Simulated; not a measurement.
# Zr9In3, PBE: a self-consistent calculation at fixed positions

Program: an electronic-structure code (development build), plane waves with its own PAW datasets. The cell is a slab in vacuum. It was generated, and needn't be a real material.

## Input

Lengths are in Å, energies in eV and positions fractional. Keys for the starting density, mixing and convergence are left out.

```yaml
crystal:
  lattice:
    - [4.49962, 0.0, 0.0]
    - [0.107752, 6.567734, 0.0]
    - [0.0, 0.0, 24.81913562]
  atoms:
    - { symbol: Zr, position: [0.458079, 0.14194, 0.40644881] }
    - { symbol: Zr, position: [0.419408, 0.644014, 0.53104012] }
    - { symbol: Zr, position: [0.408651, 0.135704, 0.65752232] }
    - { symbol: Zr, position: [0.459542, 0.638473, 0.40619825] }
    - { symbol: Zr, position: [0.454849, 0.126828, 0.5267643] }
    - { symbol: Zr, position: [0.384549, 0.632899, 0.64815797] }
    - { symbol: Zr, position: [0.017094, 0.368513, 0.34604796] }
    - { symbol: Zr, position: [0.963921, 0.885093, 0.46437531] }
    - { symbol: Zr, position: [0.926194, 0.368617, 0.5929358] }
    - { symbol: In, position: [0.993455, 0.875856, 0.34247768] }
    - { symbol: In, position: [0.954259, 0.382014, 0.47086427] }
    - { symbol: In, position: [0.954686, 0.879279, 0.59313454] }
kpoints:
  mp_grid: { grid: [4, 3, 1], shift: [0.0, 0.5, 0.0] }
magnetization:
  spin_polarized: false
scf:
  occupations: { method: fermi_dirac }
  lower_state_search: "off"
hamiltonian:
  pseudopotentials: { kind: paw }
  xc: pbe
efield:
  axis: 3
  dipole_correction: true
  amplitude: -0.233
basis:
  ecutwfc: 420
```

## Result

- Free energy: -54444.0745 eV per cell, -4537.0062 eV per atom (its zero depends on the PAW datasets)
- Energy extrapolated to zero smearing: -54443.8007 eV per cell
- Valence electrons: 147
- k-points at the start of the run: 7
- Spin: not polarised

Electrons near each atom are the smooth valence density's integral over a sphere (radii in Å: Zr 1.40, In 1.40). The spheres may overlap, only waves up to 11 Å⁻¹ are summed, and the values aren't ionic charges.

| Atom | Electrons |
|---|---|
| Zr 1 | 10.07 |
| Zr 2 | 10.09 |
| Zr 3 | 9.88 |
| Zr 4 | 10.00 |
| Zr 5 | 10.05 |
| Zr 6 | 9.98 |
| Zr 7 | 9.93 |
| Zr 8 | 10.07 |
| Zr 9 | 10.01 |
| In 10 | 11.47 |
| In 11 | 11.64 |
| In 12 | 11.63 |

Long-wave Fourier components of the smooth valence density, as its integral over the cell times exp(-iG·r), in electrons:

| h k l | d, Å | Re | Im |
|---|---|---|---|
| 0 0 1 | 24.819 | -115 | -1.25 |
| 0 0 2 | 12.410 | 44.8 | 1.08 |
| 0 0 3 | 8.273 | 14.1 | 0.35 |
| 0 1 0 | 6.568 | 2.39 | 0.52 |
| 0 1 1 | 6.349 | -0.68 | -0.79 |
| 0 1 -1 | 6.349 | -1.64 | 0.19 |
| 0 0 4 | 6.205 | -29.7 | -1.18 |
| 0 1 2 | 5.805 | -0.41 | -0.11 |
| 0 1 -2 | 5.805 | -1.91 | -0.72 |
| 0 1 3 | 5.144 | -0.89 | 2.15 |
| 0 1 -3 | 5.144 | 5.10 | 0.99 |
| 0 0 5 | 4.964 | 10.6 | -0.27 |
| 0 1 4 | 4.510 | 2.87 | -4.26 |
| 0 1 -4 | 4.510 | -4.82 | -1.14 |

This state isn't known to be the ground state.
